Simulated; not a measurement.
# RbO2Tm, r2SCAN: a self-consistent calculation at fixed positions

Program: an electronic-structure code (development build), plane waves with its own PAW datasets. The cell is a known structure type with other elements put in, at an estimated volume. It was generated, and needn't be a real material.

## Input

Lengths are in Å, energies in eV and positions fractional. Keys for the starting density, mixing and convergence are left out.

```yaml
crystal:
  lattice:
    - [3.422082, 0.0, 0.0]
    - [-1.711041, 2.963611, 0.0]
    - [-1.711041, 0.98787, 6.359044]
  atoms:
    - { symbol: Rb, position: [0.0, 0.0, 0.0] }
    - { symbol: O, position: [0.223, 0.777, 0.669] }
    - { symbol: O, position: [0.777, 0.223, 0.331] }
    - { symbol: Tm, position: [0.5, 0.5, 0.5] }
kpoints:
  mp_grid: { grid: [6, 6, 3], shift: [0.5, 0.5, 0.0] }
magnetization:
  spin_polarized: false
scf:
  occupations: { method: fermi_dirac }
  lower_state_search: standard
hamiltonian:
  pseudopotentials: { kind: paw }
  xc: r2scan
basis:
  ecutwfc: 500
```

## Result

- Free energy: -17342.4547 eV per cell, -4335.6137 eV per atom (its zero depends on the PAW datasets)
- Energy extrapolated to zero smearing: -17342.3107 eV per cell
- Valence electrons: 44
- k-points at the start of the run: 33
- Spin: not polarised

Electrons near each atom are the smooth valence density's integral over a sphere (radii in Å: Rb 1.40, O 0.95, Tm 1.40). The spheres may overlap, only waves up to 11 Å⁻¹ are summed, and the values aren't ionic charges.

| Atom | Electrons |
|---|---|
| Rb 1 | 7.54 |
| O 2 | 5.71 |
| O 3 | 5.71 |
| Tm 4 | 21.06 |

Long-wave Fourier components of the smooth valence density, as its integral over the cell times exp(-iG·r), in electrons:

| h k l | d, Å | Re | Im |
|---|---|---|---|
| 0 0 1 | 6.359 | -19.0 | 0.00 |
| 0 0 2 | 3.179 | 15.6 | 0.00 |
| 1 -1 -1 | 2.929 | -9.88 | 0.00 |
| 0 1 0 | 2.929 | -9.88 | 0.00 |
| 1 0 0 | 2.929 | -9.88 | 0.00 |
| 0 1 1 | 2.830 | 10.7 | 0.00 |
| 1 0 -1 | 2.830 | 10.7 | 0.00 |
| 1 -1 0 | 2.830 | 10.7 | 0.00 |
| 0 1 -1 | 2.517 | 23.5 | 0.00 |
| 1 0 1 | 2.517 | 23.5 | 0.00 |
| 1 -1 -2 | 2.517 | 23.5 | 0.00 |
| 1 0 -2 | 2.341 | -5.02 | 0.00 |
| 1 -1 1 | 2.341 | -5.02 | 0.00 |
| 0 1 2 | 2.341 | -5.02 | 0.00 |

This state isn't known to be the ground state.
